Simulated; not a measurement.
# CeSi2Os2, HSE06: a self-consistent calculation at fixed positions

Program: an electronic-structure code (development build), plane waves with its own PAW datasets. The cell is a crystal's, with a point defect. It was generated, and needn't be a real material.

## Input

Lengths are in Å, energies in eV and positions fractional. Keys for the starting density, mixing and convergence are left out.

```yaml
crystal:
  lattice:
    - [4.222364, 0.032065, 0.051654]
    - [0.032065, 4.066095, 0.168582]
    - [0.086231, 0.281429, 6.971213]
  atoms:
    - { symbol: Ce, position: [0.272794, 0.25129, 0.701069] }
    - { symbol: Si, position: [0.285737, 0.249257, 0.174404] }
    - { symbol: Si, position: [0.745203, 0.74847, 0.832112] }
    - { symbol: Os, position: [0.730171, 0.210367, 0.996636] }
    - { symbol: Os, position: [0.257564, 0.772122, 0.001789] }
kpoints:
  mp_grid: { grid: [3, 3, 2], shift: [0, 0, 0] }
magnetization:
  spin_polarized: false
scf:
  occupations: { method: fermi_dirac }
hamiltonian:
  pseudopotentials: { kind: paw }
  xc: hse06
basis:
  ecutwfc: 420
```

## Result

The hybrid ran on the mesh above. Its free energy and density were then corrected to a 4×5×3 mesh, by adding the change that a PBE run showed between the two meshes.

- Free energy: -30623.1907 eV per cell, -6124.6381 eV per atom (its zero depends on the PAW datasets)
- Valence electrons: 52
- k-points at the start of the run: 10
- Spin: not polarised

Electrons near each atom are the smooth valence density's integral over a sphere (radii in Å: Ce 1.40, Si 1.40, Os 1.40). The spheres may overlap, only waves up to 11 Å⁻¹ are summed, and the values aren't ionic charges.

| Atom | Electrons |
|---|---|
| Ce 1 | 9.36 |
| Si 2 | 3.90 |
| Si 3 | 4.16 |
| Os 4 | 15.29 |
| Os 5 | 15.25 |

Long-wave Fourier components of the smooth valence density, as its integral over the cell times exp(-iG·r), in electrons:

| h k l | d, Å | Re | Im |
|---|---|---|---|
| 0 0 1 | 6.952 | 28.8 | 9.39 |
| 1 0 0 | 4.221 | -3.64 | -6.81 |
| 0 1 0 | 4.056 | 4.48 | -6.34 |
| 1 0 1 | 3.647 | 0.52 | 1.05 |
| 0 1 1 | 3.634 | 7.27 | 1.97 |
| 1 0 -1 | 3.571 | -4.20 | 2.17 |
| 0 0 2 | 3.476 | 14.3 | -2.60 |
| 0 1 -1 | 3.385 | 0.93 | 1.68 |
| 1 1 0 | 2.945 | 10.7 | 2.46 |
| 1 -1 0 | 2.904 | -11.3 | -0.59 |
| 1 1 1 | 2.789 | 16.0 | -2.13 |
| 0 1 2 | 2.752 | 0.28 | 3.43 |
| 1 -1 -1 | 2.721 | -16.9 | -3.08 |
| 1 0 2 | 2.715 | -4.74 | 3.35 |

This state isn't known to be the ground state.
